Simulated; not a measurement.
# Sc3FN4, r2SCAN: a self-consistent calculation at fixed positions

Program: an electronic-structure code (development build), plane waves with its own PAW datasets. The cell is a crystal's, with a point defect. It was generated, and needn't be a real material.

## Input

Lengths are in Å, energies in eV and positions fractional. Keys for the starting density, mixing and convergence are left out.

```yaml
crystal:
  lattice:
    - [-2.165084, -0.008071, 2.169652]
    - [2.2066, -4.423052, 2.22731]
    - [2.193628, 4.393938, 2.182054]
  atoms:
    - { symbol: Sc, position: [0.045794, 0.016566, 0.036387] }
    - { symbol: Sc, position: [0.010082, 0.470872, 0.543894] }
    - { symbol: F, position: [0.482919, 0.987211, 0.480924] }
    - { symbol: Sc, position: [0.508752, 0.519717, 0.044392] }
    - { symbol: "N", position: [0.066397, 0.246369, 0.746915] }
    - { symbol: "N", position: [0.992609, 0.685683, 0.241816] }
    - { symbol: "N", position: [0.546556, 0.203187, 0.231421] }
    - { symbol: "N", position: [0.423976, 0.739554, 0.763782] }
kpoints:
  mp_grid: { grid: [6, 4, 4], shift: [0.5, 0.5, 0.5] }
magnetization:
  spin_polarized: false
scf:
  occupations: { method: cold, width: 0.1748 }
  lower_state_search: "off"
hamiltonian:
  pseudopotentials: { kind: paw }
  xc: r2scan
total_charge: 2
basis:
  ecutwfc: 500
```

## Result

- Free energy: -8791.2535 eV per cell, -1098.9067 eV per atom (its zero depends on the PAW datasets)
- Energy extrapolated to zero smearing: -8791.2559 eV per cell
- Valence electrons: 58
- k-points at the start of the run: 48
- Spin: not polarised

Electrons near each atom are the smooth valence density's integral over a sphere (radii in Å: Sc 1.40, F 0.96, N 1.02). The spheres may overlap, only waves up to 11 Å⁻¹ are summed, and the values aren't ionic charges.

| Atom | Electrons |
|---|---|
| Sc 1 | 10.22 |
| Sc 2 | 10.11 |
| F 3 | 6.38 |
| Sc 4 | 10.33 |
| N 5 | 4.54 |
| N 6 | 4.70 |
| N 7 | 4.81 |
| N 8 | 4.67 |

Long-wave Fourier components of the smooth valence density, as its integral over the cell times exp(-iG·r), in electrons:

| h k l | d, Å | Re | Im |
|---|---|---|---|
| 0 1 0 | 5.110 | -2.83 | -1.01 |
| 0 0 1 | 5.065 | 3.18 | -2.76 |
| 0 1 -1 | 4.408 | 1.46 | 3.48 |
| 0 1 1 | 3.115 | 1.17 | -0.87 |
| 1 0 0 | 3.065 | 1.02 | -4.28 |
| 0 2 -1 | 2.667 | 4.61 | -2.39 |
| 0 1 -2 | 2.648 | 2.45 | -4.74 |
| 1 1 0 | 2.634 | -0.62 | -4.25 |
| 1 0 -1 | 2.624 | -4.53 | -2.85 |
| 1 -1 0 | 2.623 | -1.95 | 0.81 |
| 1 0 1 | 2.621 | 2.24 | 1.89 |
| 0 2 0 | 2.555 | 10.4 | -4.00 |
| 0 0 2 | 2.533 | 7.47 | -7.62 |
| 1 1 -1 | 2.523 | 10.1 | 0.71 |

This state isn't known to be the ground state.
